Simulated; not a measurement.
# CoC2N2S2, PBE: a self-consistent calculation at fixed positions

Program: an electronic-structure code (development build), plane waves with its own PAW datasets. The cell is strained, with displaced atoms. It was generated, and needn't be a real material.

## Input

Lengths are in Å, energies in eV and positions fractional. Keys for the starting density, mixing and convergence are left out.

```yaml
crystal:
  lattice:
    - [0.016658, 3.820954, -0.007009]
    - [5.445327, -1.886785, 0.013967]
    - [1.723108, 0.018696, -6.089355]
  atoms:
    - { symbol: Co, position: [0.006242, 0.997825, 0.997858] }
    - { symbol: C, position: [0.79182, 0.538084, 0.779642] }
    - { symbol: C, position: [0.235715, 0.469828, 0.210084] }
    - { symbol: "N", position: [0.874147, 0.738512, 0.818099] }
    - { symbol: "N", position: [0.105928, 0.277151, 0.183466] }
    - { symbol: S, position: [0.615835, 0.220022, 0.738397] }
    - { symbol: S, position: [0.387859, 0.763384, 0.27277] }
kpoints:
  mp_grid: { grid: [5, 4, 3], shift: [0.5, 0.5, 0.5] }
magnetization:
  spin_polarized: false
scf:
  occupations: { method: fermi_dirac }
  lower_state_search: "off"
hamiltonian:
  pseudopotentials: { kind: paw }
  xc: pbe
basis:
  ecutwfc: 420
```

## Result

- Free energy: -8196.9458 eV per cell, -1170.9923 eV per atom (its zero depends on the PAW datasets)
- Energy extrapolated to zero smearing: -8196.8552 eV per cell
- Valence electrons: 47
- k-points at the start of the run: 30
- Spin: not polarised

Electrons near each atom are the smooth valence density's integral over a sphere (radii in Å: Co 1.39, C 1.06, N 1.02, S 1.32). The spheres may overlap, only waves up to 11 Å⁻¹ are summed, and the values aren't ionic charges.

| Atom | Electrons |
|---|---|
| Co 1 | 16.26 |
| C 2 | 4.57 |
| C 3 | 4.92 |
| N 4 | 5.26 |
| N 5 | 5.42 |
| S 6 | 5.29 |
| S 7 | 5.39 |

Long-wave Fourier components of the smooth valence density, as its integral over the cell times exp(-iG·r), in electrons:

| h k l | d, Å | Re | Im |
|---|---|---|---|
| 0 0 1 | 6.093 | 19.7 | 0.25 |
| 0 1 0 | 5.250 | 9.00 | 0.47 |
| 0 1 1 | 4.647 | 12.2 | 0.96 |
| 1 0 0 | 3.599 | 15.2 | -0.22 |
| 1 -1 0 | 3.582 | 13.1 | 0.11 |
| 0 1 -1 | 3.533 | 13.4 | -0.87 |
| 1 0 1 | 3.238 | 3.16 | -0.09 |
| 1 -1 -1 | 3.215 | 1.46 | -0.77 |
| 0 0 2 | 3.046 | -0.89 | 0.47 |
| 0 1 2 | 3.012 | 9.88 | 0.95 |
| 1 0 -1 | 2.976 | 26.4 | -0.68 |
| 1 -1 1 | 2.975 | 26.8 | -0.26 |
| 0 2 1 | 2.690 | 14.8 | 0.69 |
| 0 2 0 | 2.625 | 5.28 | 0.31 |

This state isn't known to be the ground state.
